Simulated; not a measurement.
# Sr2V4, HSE06: a self-consistent calculation at fixed positions

Program: an electronic-structure code (development build), plane waves with its own PAW datasets. The cell is a known structure type with other elements put in, at an estimated volume. It was generated, and needn't be a real material.

## Input

Lengths are in Å, energies in eV and positions fractional. Keys for the starting density, mixing and convergence are left out.

```yaml
crystal:
  lattice:
    - [-2.379054, 3.880461, 3.892907]
    - [4.758108, 0.0, 0.0]
    - [2.379054, 3.880461, -3.892907]
  atoms:
    - { symbol: Sr, position: [0.302, 0.052, 0.198] }
    - { symbol: Sr, position: [0.698, 0.948, 0.802] }
    - { symbol: V, position: [0.274, 0.335, 0.604] }
    - { symbol: V, position: [0.896, 0.335, 0.226] }
    - { symbol: V, position: [0.726, 0.665, 0.396] }
    - { symbol: V, position: [0.104, 0.665, 0.774] }
kpoints:
  mp_grid: { grid: [2, 3, 2], shift: [0, 0, 0] }
magnetization:
  spin_polarized: false
scf:
  occupations: { method: cold, width: 0.0132 }
hamiltonian:
  pseudopotentials: { kind: paw }
  xc: hse06
basis:
  ecutwfc: 420
```

## Result

The hybrid ran on the mesh above. Its free energy and density were then corrected to a 4×5×4 mesh, by adding the change that a PBE run showed between the two meshes.

- Free energy: -18728.9088 eV per cell, -3121.4848 eV per atom (its zero depends on the PAW datasets)
- Valence electrons: 72
- k-points at the start of the run: 6
- Spin: not polarised

Electrons near each atom are the smooth valence density's integral over a sphere (radii in Å: Sr 1.40, V 1.40). The spheres may overlap, only waves up to 11 Å⁻¹ are summed, and the values aren't ionic charges.

| Atom | Electrons |
|---|---|
| Sr 1 | 8.12 |
| Sr 2 | 8.12 |
| V 3 | 11.89 |
| V 4 | 11.89 |
| V 5 | 11.89 |
| V 6 | 11.89 |

Long-wave Fourier components of the smooth valence density, as its integral over the cell times exp(-iG·r), in electrons:

| h k l | d, Å | Re | Im |
|---|---|---|---|
| 0 0 1 | 5.497 | -9.58 | 0.00 |
| 1 0 0 | 5.497 | 9.58 | 0.00 |
| 0 1 0 | 4.060 | -8.44 | 0.00 |
| 1 -1 -1 | 4.060 | -8.42 | 0.00 |
| 1 0 -1 | 3.893 | -9.10 | 0.00 |
| 1 0 1 | 3.881 | 16.0 | 0.00 |
| 1 -1 -2 | 2.809 | 15.5 | 0.00 |
| 0 1 -1 | 2.809 | 15.5 | 0.00 |
| 1 1 0 | 2.809 | -15.5 | 0.00 |
| 2 -1 -1 | 2.809 | -15.5 | 0.00 |
| 0 1 2 | 2.805 | -19.5 | 0.00 |
| 1 1 1 | 2.805 | -19.5 | 0.00 |
| 2 -1 0 | 2.805 | -19.5 | 0.00 |
| 1 -1 1 | 2.805 | -19.5 | 0.00 |

This state isn't known to be the ground state.
